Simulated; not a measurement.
# S8Yb4Rh2, r2SCAN +U: a self-consistent calculation at fixed positions

Program: an electronic-structure code (development build), plane waves with its own PAW datasets. The cell is a slab in vacuum. It was generated, and needn't be a real material.

## Input

Lengths are in Å, energies in eV and positions fractional. Keys for the starting density, mixing and convergence are left out.

```yaml
crystal:
  lattice:
    - [7.844297, 0.0, 0.0]
    - [-3.672076, -12.047816, 0.0]
    - [0.0, 0.0, 19.69646835]
  atoms:
    - { symbol: S, position: [0.471975, 0.196188, 0.46894229] }
    - { symbol: S, position: [0.486516, 0.709733, 0.46344912] }
    - { symbol: S, position: [0.60957, 0.968795, 0.54917734] }
    - { symbol: S, position: [0.9618, 0.192959, 0.47577556] }
    - { symbol: S, position: [0.136807, 0.98394, 0.54939903] }
    - { symbol: S, position: [0.106565, 0.492989, 0.55748147] }
    - { symbol: S, position: [0.599783, 0.466499, 0.56845055] }
    - { symbol: S, position: [0.939539, 0.711966, 0.46190724] }
    - { symbol: Yb, position: [0.657816, 0.569438, 0.43154945] }
    - { symbol: Yb, position: [0.284309, 0.339095, 0.50102649] }
    - { symbol: Yb, position: [0.789801, 0.330636, 0.51604774] }
    - { symbol: Yb, position: [0.778605, 0.835377, 0.51704004] }
    - { symbol: Rh, position: [0.220705, 0.668904, 0.53419325] }
    - { symbol: Rh, position: [0.383682, 0.041906, 0.49061694] }
kpoints:
  mp_grid: { grid: [3, 2, 1], shift: [0.0, 0.0, 0.0] }
magnetization:
  spin_polarized: false
scf:
  occupations: { method: fermi_dirac }
hamiltonian:
  pseudopotentials: { kind: paw }
  xc: r2scan
  hubbard:
    projectors: all-electron-ortho-atomic
    sites:
      - { species: Rh, l: d, u_eff: 1.76 }
      - { species: Yb, l: f, u_eff: 5.89 }
efield:
  axis: 3
  dipole_correction: true
basis:
  ecutwfc: 500
```

## Result

- Free energy: -75301.2552 eV per cell, -5378.6611 eV per atom (its zero depends on the PAW datasets)
- Energy extrapolated to zero smearing: -75301.0382 eV per cell
- Valence electrons: 178
- k-points at the start of the run: 4
- Spin: not polarised

Electrons near each atom are the smooth valence density's integral over a sphere (radii in Å: S 1.32, Yb 1.40, Rh 1.40). The spheres may overlap, only waves up to 11 Å⁻¹ are summed, and the values aren't ionic charges.

| Atom | Electrons |
|---|---|
| S 1 | 5.96 |
| S 2 | 5.35 |
| S 3 | 5.17 |
| S 4 | 5.21 |
| S 5 | 5.22 |
| S 6 | 5.35 |
| S 7 | 5.18 |
| S 8 | 5.34 |
| Yb 9 | 22.21 |
| Yb 10 | 22.05 |
| Yb 11 | 22.08 |
| Yb 12 | 22.19 |
| Rh 13 | 15.98 |
| Rh 14 | 16.63 |

Eigenvalues of the Hubbard occupation matrices (for one spin):

- Yb 9 4f: 0.98 0.99 0.99 0.99 1.00 1.00 1.00
- Yb 10 4f: 0.97 0.98 0.99 1.00 1.00 1.00 1.00
- Yb 11 4f: 0.96 0.97 0.99 1.00 1.00 1.00 1.00
- Yb 12 4f: 0.95 0.98 0.99 1.00 1.00 1.00 1.00
- Rh 13 4d: 0.49 0.62 0.96 0.98 0.99
- Rh 14 4d: 0.60 0.65 0.85 0.95 0.96

Long-wave Fourier components of the smooth valence density, as its integral over the cell times exp(-iG·r), in electrons:

| h k l | d, Å | Re | Im |
|---|---|---|---|
| 0 0 1 | 19.697 | -171 | 1.28 |
| 0 1 0 | 12.048 | -23.5 | 0.50 |
| 0 1 1 | 10.278 | 22.7 | 5.68 |
| 0 1 -1 | 10.278 | 19.4 | -4.05 |
| 0 0 2 | 9.848 | 151 | -2.86 |
| 0 1 2 | 7.625 | -16.7 | -13.0 |
| 0 1 -2 | 7.625 | -11.7 | 4.12 |
| 1 0 0 | 7.503 | -17.2 | 15.3 |
| 1 -1 0 | 7.412 | 16.1 | -10.7 |
| 1 0 1 | 7.012 | 22.2 | -6.98 |
| 1 0 -1 | 7.012 | 9.56 | -20.3 |
| 1 -1 1 | 6.937 | -21.2 | -0.91 |
| 1 -1 -1 | 6.937 | -8.13 | 19.8 |
| 0 0 3 | 6.566 | -123 | 5.08 |

This state isn't known to be the ground state.
